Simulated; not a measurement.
# ReCl4H, PBE: a self-consistent calculation at fixed positions

Program: an electronic-structure code (development build), plane waves with its own PAW datasets. The cell is a known structure type with other elements put in, then strained and with its atoms displaced. It was generated, and needn't be a real material.

## Input

Lengths are in Å, energies in eV and positions fractional. Keys for the starting density, mixing and convergence are left out.

```yaml
crystal:
  lattice:
    - [8.470611, -0.170167, -0.07193]
    - [-0.152485, 8.450002, -0.135849]
    - [-0.047442, -0.072713, 4.0622]
  atoms:
    - { symbol: Re, position: [0.023789, 0.003043, 0.998936], spin: 2, spin_axis: [-0.01168, -0.0179, 0.99977] }
    - { symbol: Cl, position: [0.055641, 0.273322, 0.059408] }
    - { symbol: Cl, position: [0.733018, 0.055896, 0.079363] }
    - { symbol: Cl, position: [0.267492, 0.931823, 0.066878] }
    - { symbol: H, position: [0.007396, 0.985783, 0.576695] }
    - { symbol: Cl, position: [0.928764, 0.727243, 0.041805] }
kpoints:
  mp_grid: { grid: [2, 2, 5], shift: [0.5, 0.0, 0.5] }
magnetization:
  noncollinear: true
  spin_orbit: false
scf:
  occupations: { method: gaussian, width: 0.0282 }
hamiltonian:
  pseudopotentials: { kind: paw }
  xc: pbe
basis:
  ecutwfc: 420
```

## Result

- Free energy: -15203.1892 eV per cell, -2533.8649 eV per atom (its zero depends on the PAW datasets)
- Energy extrapolated to zero smearing: -15203.1892 eV per cell
- Valence electrons: 44
- k-points at the start of the run: 10
- Spin: spinor wavefunctions
- Total spin moment of the cell: about (0.0, 0.0, 2.0) μB

Electrons near each atom are the smooth valence density's integral over a sphere (radii in Å: Re 1.40, Cl 1.28, H 0.66). The spheres may overlap, only waves up to 11 Å⁻¹ are summed, and the values aren't ionic charges. The spin moments are the program's own, under a smooth weight round each atom that overlaps its neighbours', so an atom can show some of a neighbour's spin and they needn't add up to the total.

| Atom | Electrons | Spin moment (x, y, z), μB |
|---|---|---|
| Re 1 | 13.47 | -0.01, -0.02, 1.14 |
| Cl 2 | 6.17 | 0.00, 0.00, 0.10 |
| Cl 3 | 6.10 | 0.00, 0.00, 0.09 |
| Cl 4 | 6.25 | 0.00, 0.00, 0.12 |
| H 5 | 0.66 | 0.00, -0.01, 0.26 |
| Cl 6 | 6.11 | 0.00, 0.00, 0.09 |

Long-wave Fourier components of the smooth valence density, as its integral over the cell times exp(-iG·r), in electrons:

| h k l | d, Å | Re | Im |
|---|---|---|---|
| 1 0 0 | 8.465 | 24.8 | -1.29 |
| 0 1 0 | 8.441 | 24.5 | 0.30 |
| 1 -1 0 | 6.096 | 10.6 | -1.32 |
| 1 1 0 | 5.865 | 10.3 | -2.00 |
| 2 0 0 | 4.232 | 8.05 | -2.59 |
| 0 2 0 | 4.221 | 8.80 | 0.23 |
| 0 0 1 | 4.060 | 27.1 | -6.61 |
| 2 -1 0 | 3.843 | 8.20 | -2.17 |
| 1 -2 0 | 3.837 | -5.43 | -1.16 |
| 2 1 0 | 3.726 | -5.84 | -4.02 |
| 1 2 0 | 3.720 | 8.82 | -1.65 |
| 0 1 -1 | 3.709 | 15.6 | 2.98 |
| 1 0 -1 | 3.691 | 15.4 | 0.55 |
| 1 0 1 | 3.631 | 15.8 | -2.68 |

This state isn't known to be the ground state.
